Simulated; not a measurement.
# Mg2Sn2Ni4Ag2As2Ca4, PBE: a self-consistent calculation at fixed positions

Program: an electronic-structure code (development build), plane waves with its own PAW datasets. The cell is a stack of two films. It was generated, and needn't be a real material.

## Input

Lengths are in Å, energies in eV and positions fractional. Keys for the starting density, mixing and convergence are left out.

```yaml
crystal:
  lattice:
    - [4.737186, 0.004911, -0.0049]
    - [2.372846, 4.086587, -0.002107]
    - [-0.016818, 0.001361, 16.155426]
  atoms:
    - { symbol: Mg, position: [0.599152, 0.119098, 0.065901] }
    - { symbol: Mg, position: [0.941723, 0.434764, 0.251274] }
    - { symbol: Sn, position: [0.256971, 0.771546, 0.159739] }
    - { symbol: Sn, position: [0.590268, 0.116181, 0.338687] }
    - { symbol: Ni, position: [0.279693, 0.776012, 0.019711], spin: 2.0 }
    - { symbol: Ni, position: [0.56531, 0.130138, 0.205603], spin: 2.0 }
    - { symbol: Ni, position: [0.901823, 0.453904, 0.114575], spin: 2.0 }
    - { symbol: Ni, position: [0.266324, 0.761654, 0.296941], spin: 2.0 }
    - { symbol: Ag, position: [0.264445, 0.050153, 0.632629] }
    - { symbol: Ag, position: [0.592883, 0.394827, 0.941174] }
    - { symbol: As, position: [0.278889, 0.052305, 0.409533] }
    - { symbol: As, position: [0.646772, 0.361727, 0.716249] }
    - { symbol: Ca, position: [0.947341, 0.741448, 0.550109] }
    - { symbol: Ca, position: [0.27928, 0.040835, 0.86498] }
    - { symbol: Ca, position: [0.62938, 0.390335, 0.4875] }
    - { symbol: Ca, position: [0.98617, 0.696084, 0.791235] }
kpoints:
  mp_grid: { grid: [5, 5, 2], shift: [0.5, 0.0, 0.0] }
magnetization:
  spin_polarized: true
scf:
  occupations: { method: fermi_dirac }
hamiltonian:
  pseudopotentials: { kind: paw }
  xc: pbe
basis:
  ecutwfc: 420
```

## Result

- Free energy: -71409.1478 eV per cell, -4463.0717 eV per atom (its zero depends on the PAW datasets)
- Energy extrapolated to zero smearing: -71409.0206 eV per cell
- Valence electrons: 228
- k-points at the start of the run: 26
- Spin: collinear, with every site's spin moment under 0.01 μB

Electrons near each atom are the smooth valence density's integral over a sphere (radii in Å: Mg 1.40, Sn 1.40, Ni 1.38, Ag 1.40, As 1.40, Ca 1.40). The spheres may overlap, only waves up to 11 Å⁻¹ are summed, and the values aren't ionic charges.

| Atom | Electrons |
|---|---|
| Mg 1 | 9.25 |
| Mg 2 | 9.21 |
| Sn 3 | 12.62 |
| Sn 4 | 13.15 |
| Ni 5 | 18.05 |
| Ni 6 | 17.96 |
| Ni 7 | 17.48 |
| Ni 8 | 17.95 |
| Ag 9 | 18.02 |
| Ag 10 | 18.42 |
| As 11 | 14.83 |
| As 12 | 13.91 |
| Ca 13 | 8.55 |
| Ca 14 | 8.58 |
| Ca 15 | 8.68 |
| Ca 16 | 8.53 |

Long-wave Fourier components of the smooth valence density, as its integral over the cell times exp(-iG·r), in electrons:

| h k l | d, Å | Re | Im |
|---|---|---|---|
| 0 0 1 | 16.155 | 19.2 | -39.0 |
| 0 0 2 | 8.078 | -12.2 | -17.1 |
| 0 0 3 | 5.385 | 15.4 | 4.35 |
| 1 1 0 | 4.102 | 28.6 | -13.5 |
| 1 0 0 | 4.094 | -30.0 | -20.4 |
| 0 1 0 | 4.084 | 11.5 | -10.2 |
| 0 0 4 | 4.039 | -1.70 | 3.66 |
| 1 1 -1 | 3.977 | 11.5 | -1.53 |
| 1 1 1 | 3.974 | 28.2 | 7.88 |
| 1 0 -1 | 3.970 | 0.66 | 1.53 |
| 1 0 1 | 3.967 | -13.5 | 14.4 |
| 0 1 1 | 3.960 | -16.4 | -2.19 |
| 0 1 -1 | 3.959 | -29.0 | 14.6 |
| 1 1 -2 | 3.660 | 18.2 | -21.7 |

This state isn't known to be the ground state.
